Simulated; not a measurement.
# I2Tm2O2, PBE: a self-consistent calculation at fixed positions

Program: an electronic-structure code (development build), plane waves with its own PAW datasets. The cell is strained, with displaced atoms. It was generated, and needn't be a real material.

## Input

Lengths are in Å, energies in eV and positions fractional. Keys for the starting density, mixing and convergence are left out.

```yaml
crystal:
  lattice:
    - [3.83096, 0.001491, -0.029317]
    - [0.001491, 3.75827, 0.100607]
    - [-0.069132, 0.237242, 9.227103]
  atoms:
    - { symbol: I, position: [0.99898, 0.562191, 0.677215] }
    - { symbol: I, position: [0.479912, 0.975126, 0.30247] }
    - { symbol: Tm, position: [0.019788, 0.504868, 0.123299] }
    - { symbol: Tm, position: [0.523077, 0.966889, 0.874007] }
    - { symbol: O, position: [0.998611, 0.994215, 0.000203] }
    - { symbol: O, position: [0.541725, 0.505433, 0.999991] }
kpoints:
  mp_grid: { grid: [5, 5, 2], shift: [0.0, 0.5, 0.0] }
magnetization:
  spin_polarized: false
scf:
  occupations: { method: fermi_dirac }
  lower_state_search: "off"
hamiltonian:
  pseudopotentials: { kind: paw }
  xc: pbe
basis:
  ecutwfc: 420
```

## Result

- Free energy: -41991.3774 eV per cell, -6998.5629 eV per atom (its zero depends on the PAW datasets)
- Energy extrapolated to zero smearing: -41990.9644 eV per cell
- Valence electrons: 92
- k-points at the start of the run: 26
- Spin: not polarised

Electrons near each atom are the smooth valence density's integral over a sphere (radii in Å: I 1.40, Tm 1.40, O 0.95). The spheres may overlap, only waves up to 11 Å⁻¹ are summed, and the values aren't ionic charges.

| Atom | Electrons |
|---|---|
| I 1 | 15.15 |
| I 2 | 15.19 |
| Tm 3 | 21.10 |
| Tm 4 | 21.10 |
| O 5 | 5.74 |
| O 6 | 5.76 |

Long-wave Fourier components of the smooth valence density, as its integral over the cell times exp(-iG·r), in electrons:

| h k l | d, Å | Re | Im |
|---|---|---|---|
| 0 0 1 | 9.217 | 30.4 | -0.53 |
| 0 0 2 | 4.608 | -7.65 | -2.42 |
| 1 0 0 | 3.831 | 0.32 | 0.26 |
| 0 1 0 | 3.754 | 0.40 | 11.0 |
| 1 0 -1 | 3.557 | 3.75 | 4.69 |
| 0 1 1 | 3.543 | -3.86 | 4.18 |
| 1 0 1 | 3.518 | -5.67 | -0.76 |
| 0 1 -1 | 3.415 | 4.86 | -2.89 |
| 0 0 3 | 3.072 | 5.44 | 3.03 |
| 0 1 2 | 2.989 | -3.39 | 41.2 |
| 1 0 -2 | 2.968 | 5.80 | 47.1 |
| 1 0 2 | 2.924 | -0.96 | -42.5 |
| 0 1 -2 | 2.839 | -1.91 | -46.1 |
| 1 1 0 | 2.683 | -38.1 | 1.18 |

This state isn't known to be the ground state.
